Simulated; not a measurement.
# Na2O8V2Ca2, r2SCAN: a self-consistent calculation at fixed positions

Program: an electronic-structure code (development build), plane waves with its own PAW datasets. The cell is strained, with displaced atoms. It was generated, and needn't be a real material.

## Input

Lengths are in Å, energies in eV and positions fractional. Keys for the starting density, mixing and convergence are left out.

```yaml
crystal:
  lattice:
    - [2.88578368, 4.68575583, 0.20207485]
    - [2.76434865, -4.60886665, -0.06895727]
    - [-0.161831, -0.20862591, -6.69313166]
  atoms:
    - { symbol: Na, position: [0.49773225, 0.50103624, 0.00173047] }
    - { symbol: Na, position: [0.50250337, 0.49756709, 0.50303467] }
    - { symbol: O, position: [0.24764422, 0.74853132, 0.43854295] }
    - { symbol: O, position: [0.75043073, 0.2493889, 0.9394759] }
    - { symbol: O, position: [0.74982242, 0.2516095, 0.5620668] }
    - { symbol: O, position: [0.24851501, 0.75089892, 0.06251906] }
    - { symbol: O, position: [0.71343984, 0.82215108, 0.75104771] }
    - { symbol: O, position: [0.28812539, 0.17867176, 0.24846769] }
    - { symbol: O, position: [0.8183002, 0.71595968, 0.2509801] }
    - { symbol: O, position: [0.18208811, 0.28916998, 0.75213527] }
    - { symbol: V, position: [0.85304038, 0.15407599, 0.75387272] }
    - { symbol: V, position: [0.15648535, 0.85005197, 0.24821986] }
    - { symbol: Ca, position: [0.17198802, 0.83151471, 0.75136889] }
    - { symbol: Ca, position: [0.82948969, 0.16793516, 0.24834708] }
kpoints:
  mp_grid: { grid: [4, 4, 3], shift: [0.0, 0.5, 0.5] }
magnetization:
  spin_polarized: false
scf:
  occupations: { method: fermi_dirac }
  lower_state_search: "off"
hamiltonian:
  pseudopotentials: { kind: paw }
  xc: r2scan
basis:
  ecutwfc: 500
```

## Result

- Free energy: -17017.1676 eV per cell, -1215.5120 eV per atom (its zero depends on the PAW datasets)
- Energy extrapolated to zero smearing: -17017.1676 eV per cell
- Valence electrons: 112
- k-points at the start of the run: 24
- Spin: not polarised

Electrons near each atom are the smooth valence density's integral over a sphere (radii in Å: Na 1.40, O 0.95, V 1.40, Ca 1.40). The spheres may overlap, only waves up to 11 Å⁻¹ are summed, and the values aren't ionic charges.

| Atom | Electrons |
|---|---|
| Na 1 | 8.55 |
| Na 2 | 8.51 |
| O 3 | 6.02 |
| O 4 | 5.92 |
| O 5 | 5.98 |
| O 6 | 5.95 |
| O 7 | 5.90 |
| O 8 | 5.92 |
| O 9 | 5.83 |
| O 10 | 5.88 |
| V 11 | 17.16 |
| V 12 | 17.27 |
| Ca 13 | 8.53 |
| Ca 14 | 8.54 |

Long-wave Fourier components of the smooth valence density, as its integral over the cell times exp(-iG·r), in electrons:

| h k l | d, Å | Re | Im |
|---|---|---|---|
| 0 0 1 | 6.679 | 0.76 | 0.00 |
| 1 0 0 | 4.875 | 5.88 | -0.33 |
| 0 1 0 | 4.771 | 6.06 | -0.17 |
| 1 -1 0 | 4.640 | -3.99 | 0.05 |
| 1 0 -1 | 4.079 | 12.6 | -0.53 |
| 1 -1 -1 | 3.921 | 19.6 | 0.36 |
| 0 1 -1 | 3.898 | -12.1 | 0.33 |
| 0 1 1 | 3.866 | 12.9 | -0.53 |
| 1 0 1 | 3.810 | -11.8 | 0.13 |
| 1 -1 1 | 3.709 | -19.4 | 0.82 |
| 0 0 2 | 3.339 | -21.2 | -0.17 |
| 1 0 -2 | 2.852 | -28.6 | -0.26 |
| 1 1 0 | 2.822 | 39.9 | -0.35 |
| 1 -1 -2 | 2.790 | -1.98 | -0.13 |

This state isn't known to be the ground state.
